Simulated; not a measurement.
# CaSe, r2SCAN: a self-consistent calculation at fixed positions

Program: an electronic-structure code (development build), plane waves with its own PAW datasets. The cell is strained, with displaced atoms. It was generated, and needn't be a real material.

## Input

Lengths are in Å, energies in eV and positions fractional. Keys for the starting density, mixing and convergence are left out.

```yaml
crystal:
  lattice:
    - [0.043399, 2.895311, 3.131902]
    - [3.032195, -0.013302, 3.188603]
    - [3.005332, 2.925149, 0.013561]
  atoms:
    - { symbol: Ca, position: [0.000362, 0.996272, 0.006076] }
    - { symbol: Se, position: [0.494061, 0.502112, 0.495736] }
kpoints:
  mp_grid: { grid: [5, 5, 5], shift: [0.5, 0.0, 0.5] }
magnetization:
  spin_polarized: false
scf:
  occupations: { method: fermi_dirac }
  lower_state_search: "off"
hamiltonian:
  pseudopotentials: { kind: paw }
  xc: r2scan
basis:
  ecutwfc: 500
```

## Result

- Free energy: -7304.3803 eV per cell, -3652.1901 eV per atom (its zero depends on the PAW datasets)
- Energy extrapolated to zero smearing: -7304.3803 eV per cell
- Valence electrons: 26
- k-points at the start of the run: 63
- Spin: not polarised

Electrons near each atom are the smooth valence density's integral over a sphere (radii in Å: Ca 1.40, Se 1.40). The spheres may overlap, only waves up to 11 Å⁻¹ are summed, and the values aren't ionic charges.

| Atom | Electrons |
|---|---|
| Ca 1 | 8.36 |
| Se 2 | 15.15 |

Long-wave Fourier components of the smooth valence density, as its integral over the cell times exp(-iG·r), in electrons:

| h k l | d, Å | Re | Im |
|---|---|---|---|
| 0 1 0 | 3.520 | -5.81 | 0.31 |
| 1 1 1 | 3.500 | -5.77 | -0.72 |
| 0 0 1 | 3.482 | -5.77 | -0.56 |
| 1 0 0 | 3.436 | -5.72 | -0.46 |
| 1 1 0 | 3.153 | 17.2 | 0.40 |
| 0 1 1 | 2.996 | 16.5 | 0.07 |
| 1 0 1 | 2.917 | 16.1 | 0.47 |
| 1 2 1 | 2.197 | 12.6 | 0.34 |
| 0 1 -1 | 2.156 | 12.3 | -0.09 |
| 1 0 -1 | 2.147 | 12.3 | 0.23 |
| 2 1 1 | 2.126 | 12.1 | 0.65 |
| 1 1 2 | 2.096 | 11.9 | 0.42 |
| 1 -1 0 | 2.084 | 11.8 | 0.31 |
| 1 2 0 | 1.897 | -3.97 | 0.07 |

This state isn't known to be the ground state.
